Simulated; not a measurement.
# NdNiIr3, PBEsol: a self-consistent calculation at fixed positions

Program: an electronic-structure code (development build), plane waves with its own PAW datasets. The cell is a known structure type with other elements put in, at an estimated volume. It was generated, and needn't be a real material.

## Input

Lengths are in Å, energies in eV and positions fractional. Keys for the starting density, mixing and convergence are left out.

```yaml
crystal:
  lattice:
    - [0.0, 3.962849, 0.0]
    - [3.962849, 0.0, 0.0]
    - [1.981425, 1.981425, -4.906837]
  atoms:
    - { symbol: Nd, position: [0.5691, 0.5691, 0.8618] }
    - { symbol: Ni, position: [0.1845, 0.1845, 0.631] }
    - { symbol: Ir, position: [0.9572, 0.9572, 0.0856] }
    - { symbol: Ir, position: [0.8195, 0.3195, 0.361] }
    - { symbol: Ir, position: [0.3195, 0.8195, 0.361] }
kpoints:
  mp_grid: { grid: [5, 5, 4], shift: [0.0, 0.0, 0.5] }
magnetization:
  spin_polarized: false
scf:
  occupations: { method: fermi_dirac }
  lower_state_search: "off"
hamiltonian:
  pseudopotentials: { kind: paw }
  xc: pbesol
basis:
  ecutwfc: 420
```

## Result

- Free energy: -48436.3570 eV per cell, -9687.2714 eV per atom (its zero depends on the PAW datasets)
- Energy extrapolated to zero smearing: -48436.0985 eV per cell
- Valence electrons: 83
- k-points at the start of the run: 30
- Spin: not polarised

Electrons near each atom are the smooth valence density's integral over a sphere (radii in Å: Nd 1.40, Ni 1.38, Ir 1.40). The spheres may overlap, only waves up to 11 Å⁻¹ are summed, and the values aren't ionic charges.

| Atom | Electrons |
|---|---|
| Nd 1 | 11.69 |
| Ni 2 | 18.56 |
| Ir 3 | 16.75 |
| Ir 4 | 16.43 |
| Ir 5 | 16.43 |

Long-wave Fourier components of the smooth valence density, as its integral over the cell times exp(-iG·r), in electrons:

| h k l | d, Å | Re | Im |
|---|---|---|---|
| 0 0 1 | 4.907 | -10.1 | -8.49 |
| 0 1 0 | 3.675 | 9.79 | -7.02 |
| 0 1 1 | 3.675 | 9.79 | 7.02 |
| 1 0 0 | 3.675 | 9.79 | -7.02 |
| 1 0 1 | 3.675 | 9.79 | 7.02 |
| 1 1 1 | 2.802 | 9.77 | 0.00 |
| 1 -1 0 | 2.802 | 9.77 | 0.00 |
| 0 1 2 | 2.523 | -7.36 | -14.8 |
| 0 1 -1 | 2.523 | -7.36 | 14.8 |
| 1 0 2 | 2.523 | -7.36 | -14.8 |
| 1 0 -1 | 2.523 | -7.36 | 14.8 |
| 0 0 2 | 2.453 | -0.77 | 1.07 |
| 1 1 0 | 2.433 | 11.5 | -20.4 |
| 1 1 2 | 2.433 | 11.5 | 20.4 |

This state isn't known to be the ground state.
